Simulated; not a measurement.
# Fe8As8, r2SCAN: a self-consistent calculation at fixed positions

Program: an electronic-structure code (development build), plane waves with its own PAW datasets. The cell is strained, with displaced atoms. It was generated, and needn't be a real material.

## Input

Lengths are in Å, energies in eV and positions fractional. Keys for the starting density, mixing and convergence are left out.

```yaml
crystal:
  lattice:
    - [5.638989, -0.01919, 0.045779]
    - [0.007113, 6.207028, 3.376712]
    - [0.056739, 0.04562, 6.671879]
  atoms:
    - { symbol: Fe, position: [0.024813, 0.192057, 0.030817] }
    - { symbol: Fe, position: [0.004774, 0.194897, 0.533504] }
    - { symbol: Fe, position: [0.015692, 0.798692, 0.482457] }
    - { symbol: Fe, position: [0.999691, 0.814637, 0.971585] }
    - { symbol: Fe, position: [0.4925, 0.315167, 0.47566] }
    - { symbol: Fe, position: [0.50814, 0.2949, 0.986027] }
    - { symbol: Fe, position: [0.491736, 0.685704, 0.023855] }
    - { symbol: Fe, position: [0.501869, 0.689286, 0.529973] }
    - { symbol: As, position: [0.201382, 0.577113, 0.329675] }
    - { symbol: As, position: [0.205036, 0.578214, 0.829527] }
    - { symbol: As, position: [0.80297, 0.424963, 0.164809] }
    - { symbol: As, position: [0.795877, 0.40721, 0.66976] }
    - { symbol: As, position: [0.713066, 0.923859, 0.163116] }
    - { symbol: As, position: [0.709167, 0.933015, 0.651714] }
    - { symbol: As, position: [0.290295, 0.069687, 0.350213] }
    - { symbol: As, position: [0.290485, 0.075732, 0.843119] }
kpoints:
  mp_grid: { grid: [3, 3, 3], shift: [0.0, 0.5, 0.0] }
magnetization:
  spin_polarized: false
scf:
  occupations: { method: fermi_dirac }
  lower_state_search: "off"
hamiltonian:
  pseudopotentials: { kind: paw }
  xc: r2scan
basis:
  ecutwfc: 500
```

## Result

- Free energy: -74800.9492 eV per cell, -4675.0593 eV per atom (its zero depends on the PAW datasets)
- Energy extrapolated to zero smearing: -74800.6300 eV per cell
- Valence electrons: 248
- k-points at the start of the run: 14
- Spin: not polarised

Electrons near each atom are the smooth valence density's integral over a sphere (radii in Å: Fe 1.40, As 1.40). The spheres may overlap, only waves up to 11 Å⁻¹ are summed, and the values aren't ionic charges.

| Atom | Electrons |
|---|---|
| Fe 1 | 15.97 |
| Fe 2 | 16.02 |
| Fe 3 | 15.99 |
| Fe 4 | 15.96 |
| Fe 5 | 15.92 |
| Fe 6 | 15.86 |
| Fe 7 | 15.84 |
| Fe 8 | 15.85 |
| As 9 | 14.36 |
| As 10 | 14.36 |
| As 11 | 14.26 |
| As 12 | 14.31 |
| As 13 | 14.27 |
| As 14 | 14.28 |
| As 15 | 14.38 |
| As 16 | 14.40 |

Long-wave Fourier components of the smooth valence density, as its integral over the cell times exp(-iG·r), in electrons:

| h k l | d, Å | Re | Im |
|---|---|---|---|
| 0 1 0 | 6.184 | 0.65 | -1.56 |
| 0 1 1 | 5.905 | 1.33 | 0.48 |
| 0 0 1 | 5.838 | -0.81 | 0.86 |
| 1 0 0 | 5.638 | 2.51 | -4.68 |
| 1 -1 0 | 4.181 | 13.3 | -0.49 |
| 1 1 0 | 4.152 | 16.0 | -0.10 |
| 1 1 1 | 4.101 | -0.31 | 1.69 |
| 1 0 1 | 4.093 | 0.10 | 0.82 |
| 1 -1 -1 | 4.055 | 2.31 | -0.51 |
| 1 0 -1 | 4.020 | 0.48 | -0.58 |
| 0 2 1 | 3.528 | 0.63 | -4.16 |
| 0 1 -1 | 3.486 | 0.38 | -1.92 |
| 0 1 2 | 3.335 | 1.48 | 0.03 |
| 0 2 0 | 3.092 | -22.9 | -1.26 |

This state isn't known to be the ground state.
